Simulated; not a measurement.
# Mg3N3S, a composed functional: a self-consistent calculation at fixed positions

Program: an electronic-structure code (development build), plane waves with its own PAW datasets. The cell is a known structure type with other elements put in, at an estimated volume. It was generated, and needn't be a real material.

## Input

Lengths are in Å, energies in eV and positions fractional. Keys for the starting density, mixing and convergence are left out.

```yaml
crystal:
  lattice:
    - [3.290747, 0.0, 0.0]
    - [0.0, 3.333619, 0.0]
    - [0.0, 0.0, 8.192027]
  atoms:
    - { symbol: Mg, position: [0.0, 0.0, 0.0] }
    - { symbol: Mg, position: [0.5, 0.5, 0.267] }
    - { symbol: Mg, position: [0.5, 0.5, 0.733] }
    - { symbol: "N", position: [0.5, 0.5, 0.0] }
    - { symbol: "N", position: [0.0, 0.0, 0.3263] }
    - { symbol: "N", position: [0.0, 0.0, 0.6737] }
    - { symbol: S, position: [0.0, 0.0, 0.5] }
kpoints:
  mp_grid: { grid: [6, 5, 3], shift: [0.0, 0.0, 0.5] }
magnetization:
  spin_polarized: false
scf:
  occupations: { method: gaussian, width: 0.0966 }
  lower_state_search: "off"
hamiltonian:
  pseudopotentials: { kind: paw }
  xc: { exchange: r2scan, correlation: pbesol }
basis:
  ecutwfc: 500
```

## Result

- Free energy: -7850.3861 eV per cell, -1121.4837 eV per atom (its zero depends on the PAW datasets)
- Energy extrapolated to zero smearing: -7850.3818 eV per cell
- Valence electrons: 51
- k-points at the start of the run: 24
- Spin: not polarised

Electrons near each atom are the smooth valence density's integral over a sphere (radii in Å: Mg 1.40, N 1.02, S 1.32). The spheres may overlap, only waves up to 11 Å⁻¹ are summed, and the values aren't ionic charges.

| Atom | Electrons |
|---|---|
| Mg 1 | 8.95 |
| Mg 2 | 8.96 |
| Mg 3 | 8.96 |
| N 4 | 4.81 |
| N 5 | 5.39 |
| N 6 | 5.39 |
| S 7 | 7.92 |

Long-wave Fourier components of the smooth valence density, as its integral over the cell times exp(-iG·r), in electrons:

| h k l | d, Å | Re | Im |
|---|---|---|---|
| 0 0 1 | 8.192 | 2.59 | 0.00 |
| 0 0 2 | 4.096 | -4.11 | 0.00 |
| 0 1 0 | 3.334 | -0.86 | 0.00 |
| 1 0 0 | 3.291 | -0.87 | 0.00 |
| 0 1 1 | 3.088 | -0.93 | 0.00 |
| 0 1 -1 | 3.088 | -0.93 | 0.00 |
| 1 0 1 | 3.054 | -0.86 | 0.00 |
| 1 0 -1 | 3.054 | -0.86 | 0.00 |
| 0 0 3 | 2.731 | 18.4 | 0.00 |
| 0 1 2 | 2.586 | 14.8 | 0.00 |
| 0 1 -2 | 2.586 | 14.8 | 0.00 |
| 1 0 2 | 2.565 | 14.8 | 0.00 |
| 1 0 -2 | 2.565 | 14.8 | 0.00 |
| 1 1 0 | 2.342 | 28.2 | 0.00 |

This state isn't known to be the ground state.
